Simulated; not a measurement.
# Te2Pt2Mn2, r2SCAN: a self-consistent calculation at fixed positions

Program: an electronic-structure code (development build), plane waves with its own PAW datasets. The cell is a known structure type with other elements put in, at an estimated volume. It was generated, and needn't be a real material.

## Input

Lengths are in Å, energies in eV and positions fractional. Keys for the starting density, mixing and convergence are left out.

```yaml
crystal:
  lattice:
    - [4.767, 0.0, 0.0]
    - [-2.3835, 4.128345, 0.0]
    - [0.0, 0.0, 6.141588]
  atoms:
    - { symbol: Te, position: [0.3333, 0.6667, 0.75] }
    - { symbol: Te, position: [0.6666, 0.3333, 0.25] }
    - { symbol: Pt, position: [0.3333, 0.6667, 0.25] }
    - { symbol: Pt, position: [0.6666, 0.3333, 0.75] }
    - { symbol: Mn, position: [0.0, 0.0, 0.0] }
    - { symbol: Mn, position: [0.0, 0.0, 0.5] }
kpoints:
  mp_grid: { grid: [4, 4, 3], shift: [0.0, 0.0, 0.5] }
magnetization:
  spin_polarized: false
scf:
  occupations: { method: fermi_dirac, width: 0.0122 }
  lower_state_search: "off"
hamiltonian:
  pseudopotentials: { kind: paw }
  xc: r2scan
basis:
  ecutwfc: 500
```

## Result

- Free energy: -46865.1554 eV per cell, -7810.8592 eV per atom (its zero depends on the PAW datasets)
- Energy extrapolated to zero smearing: -46865.1498 eV per cell
- Valence electrons: 98
- k-points at the start of the run: 14
- Spin: not polarised

Electrons near each atom are the smooth valence density's integral over a sphere (radii in Å: Te 1.40, Pt 1.40, Mn 1.40). The spheres may overlap, only waves up to 11 Å⁻¹ are summed, and the values aren't ionic charges.

| Atom | Electrons |
|---|---|
| Te 1 | 14.03 |
| Te 2 | 14.03 |
| Pt 3 | 16.93 |
| Pt 4 | 16.93 |
| Mn 5 | 13.93 |
| Mn 6 | 13.93 |

Long-wave Fourier components of the smooth valence density, as its integral over the cell times exp(-iG·r), in electrons:

| h k l | d, Å | Re | Im |
|---|---|---|---|
| 0 1 0 | 4.128 | -1.07 | 0.00 |
| 1 0 0 | 4.128 | -1.08 | -0.01 |
| 1 -1 0 | 4.128 | -1.08 | -0.01 |
| 0 1 1 | 3.426 | 3.14 | 0.00 |
| 0 1 -1 | 3.426 | -3.14 | 0.00 |
| 1 0 1 | 3.426 | -3.14 | 0.00 |
| 1 0 -1 | 3.426 | 3.14 | 0.00 |
| 1 -1 1 | 3.426 | 3.14 | 0.00 |
| 1 -1 -1 | 3.426 | -3.14 | 0.00 |
| 0 0 2 | 3.071 | -20.2 | 0.00 |
| 0 1 2 | 2.464 | 34.5 | 0.00 |
| 0 1 -2 | 2.464 | 34.5 | 0.00 |
| 1 0 2 | 2.464 | 34.5 | 0.01 |
| 1 0 -2 | 2.464 | 34.5 | 0.01 |

This state isn't known to be the ground state.
